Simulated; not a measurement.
# Br8Be4, PBE: a self-consistent calculation at fixed positions

Program: an electronic-structure code (development build), plane waves with its own PAW datasets. The cell is a crystal's, with a point defect. It was generated, and needn't be a real material.

## Input

Lengths are in Å, energies in eV and positions fractional. Keys for the starting density, mixing and convergence are left out.

```yaml
crystal:
  lattice:
    - [5.425695, 0.005941, 5.549646]
    - [2.579413, -5.179218, -2.647179]
    - [2.756899, 5.362275, -2.813231]
  atoms:
    - { symbol: Br, position: [0.621098, 0.49467, 0.713053] }
    - { symbol: Br, position: [0.10823, 0.007838, 0.228902] }
    - { symbol: Br, position: [0.911609, 0.972903, 0.741633] }
    - { symbol: Br, position: [0.391701, 0.49461, 0.259927] }
    - { symbol: Be, position: [0.874063, 0.486717, 0.237464] }
    - { symbol: Br, position: [0.334229, 0.97829, 0.740419] }
    - { symbol: Br, position: [0.618763, 0.035962, 0.277625] }
    - { symbol: Br, position: [0.126368, 0.557067, 0.779546] }
    - { symbol: Be, position: [0.596286, 0.408104, 0.371451] }
    - { symbol: Be, position: [0.120493, 0.900496, 0.879064] }
    - { symbol: Be, position: [0.845156, 0.157043, 0.129086] }
    - { symbol: Br, position: [0.388104, 0.65648, 0.640627] }
kpoints:
  mp_grid: { grid: [3, 3, 3], shift: [0.5, 0.0, 0.0] }
magnetization:
  spin_polarized: false
scf:
  occupations: { method: fermi_dirac }
  lower_state_search: "off"
hamiltonian:
  pseudopotentials: { kind: paw }
  xc: pbe
basis:
  ecutwfc: 420
```

## Result

- Free energy: -22630.1177 eV per cell, -1885.8431 eV per atom (its zero depends on the PAW datasets)
- Energy extrapolated to zero smearing: -22630.0211 eV per cell
- Valence electrons: 64
- k-points at the start of the run: 14
- Spin: not polarised

Electrons near each atom are the smooth valence density's integral over a sphere (radii in Å: Br 1.40, Be 1.31). The spheres may overlap, only waves up to 11 Å⁻¹ are summed, and the values aren't ionic charges.

| Atom | Electrons |
|---|---|
| Br 1 | 6.31 |
| Br 2 | 6.09 |
| Br 3 | 6.19 |
| Br 4 | 6.35 |
| Be 5 | 1.29 |
| Br 6 | 6.61 |
| Br 7 | 6.12 |
| Br 8 | 6.30 |
| Be 9 | 2.45 |
| Be 10 | 2.85 |
| Be 11 | 1.69 |
| Br 12 | 7.07 |

Long-wave Fourier components of the smooth valence density, as its integral over the cell times exp(-iG·r), in electrons:

| h k l | d, Å | Re | Im |
|---|---|---|---|
| 1 0 0 | 7.759 | -5.21 | -7.36 |
| 0 0 1 | 6.320 | -3.82 | 7.47 |
| 0 1 0 | 6.044 | 1.93 | 5.01 |
| 0 1 -1 | 5.266 | 13.6 | 2.79 |
| 1 0 -1 | 4.943 | 3.20 | -3.34 |
| 1 0 1 | 4.859 | 10.7 | 2.12 |
| 1 -1 0 | 4.814 | 3.00 | 2.12 |
| 1 1 0 | 4.724 | 15.5 | 1.59 |
| 1 -1 1 | 4.362 | 1.29 | -4.58 |
| 1 1 -1 | 4.353 | -6.41 | -0.86 |
| 2 0 0 | 3.880 | 2.76 | -1.31 |
| 0 1 1 | 3.813 | -5.29 | -5.35 |
| 1 -1 -1 | 3.454 | -2.30 | 0.46 |
| 1 1 1 | 3.392 | 0.93 | 2.20 |

This state isn't known to be the ground state.
